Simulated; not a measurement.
# B2N3Ce3Ni2, r2SCAN: a self-consistent calculation at fixed positions

Program: an electronic-structure code (development build), plane waves with its own PAW datasets. The cell matches entry 1510978 of the Crystallography Open Database, at 0.980 times its volume per atom.

## Input

Lengths are in Å, energies in eV and positions fractional. Keys for the starting density, mixing and convergence are left out.

```yaml
crystal:
  lattice:
    - [0.0, 3.55741, 0.0]
    - [3.55741, 0.0, 0.0]
    - [1.778705, 1.778705, -10.072722]
  atoms:
    - { symbol: B, position: [0.19767, 0.19767, 0.60466] }
    - { symbol: B, position: [0.80233, 0.80233, 0.39534] }
    - { symbol: "N", position: [0.11431, 0.11431, 0.77138] }
    - { symbol: "N", position: [0.88569, 0.88569, 0.22862] }
    - { symbol: Ce, position: [0.37306, 0.37306, 0.25388] }
    - { symbol: Ce, position: [0.62694, 0.62694, 0.74612] }
    - { symbol: "N", position: [0.5, 0.5, 0.0] }
    - { symbol: Ce, position: [0.0, 0.0, 0.0] }
    - { symbol: Ni, position: [0.25, 0.75, 0.5] }
    - { symbol: Ni, position: [0.75, 0.25, 0.5] }
kpoints:
  mp_grid: { grid: [5, 5, 2], shift: [0.5, 0.5, 0.5] }
magnetization:
  spin_polarized: false
scf:
  occupations: { method: fermi_dirac }
  lower_state_search: standard
hamiltonian:
  pseudopotentials: { kind: paw }
  xc: r2scan
basis:
  ecutwfc: 500
```

## Result

- Free energy: -32939.0281 eV per cell, -3293.9028 eV per atom (its zero depends on the PAW datasets)
- Energy extrapolated to zero smearing: -32938.8608 eV per cell
- Valence electrons: 93
- k-points at the start of the run: 15
- Spin: not polarised

Electrons near each atom are the smooth valence density's integral over a sphere (radii in Å: B 1.15, N 1.02, Ce 1.40, Ni 1.38). The spheres may overlap, only waves up to 11 Å⁻¹ are summed, and the values aren't ionic charges.

| Atom | Electrons |
|---|---|
| B 1 | 3.14 |
| B 2 | 3.14 |
| N 3 | 4.98 |
| N 4 | 4.98 |
| Ce 5 | 9.44 |
| Ce 6 | 9.44 |
| N 7 | 4.83 |
| Ce 8 | 9.51 |
| Ni 9 | 18.37 |
| Ni 10 | 18.37 |

Long-wave Fourier components of the smooth valence density, as its integral over the cell times exp(-iG·r), in electrons:

| h k l | d, Å | Re | Im |
|---|---|---|---|
| 0 0 1 | 10.073 | -22.9 | 0.00 |
| 0 0 2 | 5.036 | 21.3 | 0.00 |
| 0 1 0 | 3.503 | 0.70 | 0.00 |
| 0 1 1 | 3.503 | 0.70 | 0.00 |
| 1 0 0 | 3.503 | 0.70 | 0.00 |
| 1 0 1 | 3.503 | 0.70 | 0.00 |
| 0 0 3 | 3.358 | -20.4 | 0.00 |
| 0 1 2 | 3.143 | 2.18 | 0.00 |
| 0 1 -1 | 3.143 | 2.18 | 0.00 |
| 1 0 2 | 3.143 | 2.18 | 0.00 |
| 1 0 -1 | 3.143 | 2.18 | 0.00 |
| 0 1 3 | 2.667 | 1.77 | 0.00 |
| 0 1 -2 | 2.667 | 1.77 | 0.00 |
| 1 0 3 | 2.667 | 1.77 | 0.00 |

This state isn't known to be the ground state.
